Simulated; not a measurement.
# Eu2Pt4, PBE: a self-consistent calculation at fixed positions

Program: an electronic-structure code (development build), plane waves with its own PAW datasets. The cell is a known structure type with other elements put in, then strained and with its atoms displaced. It was generated, and needn't be a real material.

## Input

Lengths are in Å, energies in eV and positions fractional. Keys for the starting density, mixing and convergence are left out.

```yaml
crystal:
  lattice:
    - [0.095071, 3.870865, 3.948211]
    - [3.94259, 0.068683, 3.974599]
    - [3.921447, 3.87611, 0.089826]
  atoms:
    - { symbol: Eu, position: [0.012732, 0.976586, 0.98965] }
    - { symbol: Eu, position: [0.273155, 0.253107, 0.244096] }
    - { symbol: Pt, position: [0.660356, 0.640186, 0.588194] }
    - { symbol: Pt, position: [0.102399, 0.615041, 0.625465] }
    - { symbol: Pt, position: [0.62103, 0.623664, 0.147739] }
    - { symbol: Pt, position: [0.63927, 0.131368, 0.594595] }
kpoints:
  mp_grid: { grid: [4, 4, 4], shift: [0.0, 0.5, 0.0] }
magnetization:
  spin_polarized: false
scf:
  occupations: { method: fermi_dirac }
  lower_state_search: "off"
hamiltonian:
  pseudopotentials: { kind: paw }
  xc: pbe
basis:
  ecutwfc: 420
```

## Result

- Free energy: -67617.4064 eV per cell, -11269.5677 eV per atom (its zero depends on the PAW datasets)
- Energy extrapolated to zero smearing: -67616.5705 eV per cell
- Valence electrons: 106
- k-points at the start of the run: 32
- Spin: not polarised

Electrons near each atom are the smooth valence density's integral over a sphere (radii in Å: Eu 1.40, Pt 1.40). The spheres may overlap, only waves up to 11 Å⁻¹ are summed, and the values aren't ionic charges.

| Atom | Electrons |
|---|---|
| Eu 1 | 14.81 |
| Eu 2 | 14.80 |
| Pt 3 | 17.12 |
| Pt 4 | 17.12 |
| Pt 5 | 17.09 |
| Pt 6 | 17.07 |

Long-wave Fourier components of the smooth valence density, as its integral over the cell times exp(-iG·r), in electrons:

| h k l | d, Å | Re | Im |
|---|---|---|---|
| 1 1 1 | 4.577 | -3.25 | -8.03 |
| 0 1 0 | 4.470 | -7.87 | 9.05 |
| 0 0 1 | 4.439 | -12.2 | 2.24 |
| 1 0 0 | 4.431 | -4.79 | 10.6 |
| 1 1 0 | 3.915 | -4.56 | 3.03 |
| 0 1 1 | 3.883 | 2.11 | 2.16 |
| 1 0 1 | 3.838 | 1.25 | 0.94 |
| 1 2 1 | 2.798 | 17.2 | 4.40 |
| 2 1 1 | 2.763 | 18.3 | -3.39 |
| 1 1 2 | 2.756 | 17.3 | 6.40 |
| 0 1 -1 | 2.719 | 17.1 | -1.49 |
| 1 0 -1 | 2.717 | 16.0 | -12.9 |
| 1 -1 0 | 2.704 | 16.9 | -4.40 |
| 2 2 1 | 2.389 | 16.2 | -16.6 |

This state isn't known to be the ground state.
